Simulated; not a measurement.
# NbNaO3, r2SCAN with spin-orbit coupling: a self-consistent calculation at fixed positions

Program: an electronic-structure code (development build), plane waves with its own PAW datasets. The cell is strained, with displaced atoms. It was generated, and needn't be a real material.

## Input

Lengths are in Å, energies in eV and positions fractional. Keys for the starting density, mixing and convergence are left out.

```yaml
crystal:
  lattice:
    - [3.959944, -0.001768, -0.020427]
    - [-0.001768, 3.965067, 0.023784]
    - [-0.020427, 0.023784, 4.006691]
  atoms:
    - { symbol: Nb, position: [0.482065, 0.533952, 0.468902], spin: 1, spin_axis: [-0.0051, 0.00594, 0.99997] }
    - { symbol: Na, position: [0.014119, 0.970089, 0.991314] }
    - { symbol: O, position: [0.498334, 0.48357, 0.021029] }
    - { symbol: O, position: [0.990818, 0.4795, 0.519121] }
    - { symbol: O, position: [0.465291, 0.012147, 0.509134] }
kpoints:
  mp_grid: { grid: [5, 5, 5], shift: [0.5, 0.5, 0.5] }
magnetization:
  noncollinear: true
  spin_orbit: true
scf:
  occupations: { method: gaussian, width: 0.1327 }
hamiltonian:
  pseudopotentials: { kind: paw_fr }
  xc: r2scan
basis:
  ecutwfc: 500
```

## Result

- Free energy: -7758.0315 eV per cell, -1551.6063 eV per atom (its zero depends on the PAW datasets)
- Energy extrapolated to zero smearing: -7758.0315 eV per cell
- Valence electrons: 40
- k-points at the start of the run: 125
- Spin: spinor wavefunctions, with every site's spin moment under 0.01 μB

Electrons near each atom are the smooth valence density's integral over a sphere (radii in Å: Nb 1.40, Na 1.40, O 0.95). The spheres may overlap, only waves up to 11 Å⁻¹ are summed, and the values aren't ionic charges.

| Atom | Electrons |
|---|---|
| Nb 1 | 12.13 |
| Na 2 | 8.20 |
| O 3 | 5.81 |
| O 4 | 5.78 |
| O 5 | 5.79 |

Long-wave Fourier components of the smooth valence density, as the integral over the cell of the density times exp(-iG·r), in electrons:

| h k l | d, Å | Re | Im |
|---|---|---|---|
| 0 0 1 | 4.006 | -6.21 | -1.03 |
| 0 1 0 | 3.965 | -6.14 | 1.56 |
| 1 0 0 | 3.960 | -6.09 | -2.49 |
| 0 1 1 | 2.835 | 8.13 | 2.22 |
| 1 0 -1 | 2.831 | 8.14 | -1.70 |
| 1 -1 0 | 2.803 | 7.79 | -1.13 |
| 1 0 1 | 2.802 | 7.91 | 3.18 |
| 0 1 -1 | 2.801 | 7.64 | -1.52 |
| 1 1 0 | 2.801 | 8.23 | -0.94 |
| 1 -1 -1 | 2.314 | 11.5 | -0.94 |
| 1 1 1 | 2.297 | 11.9 | 0.90 |
| 1 1 -1 | 2.294 | 11.8 | 4.36 |
| 1 -1 1 | 2.280 | 12.1 | -4.30 |
| 0 0 2 | 2.003 | 17.8 | 0.09 |

This state isn't known to be the ground state.
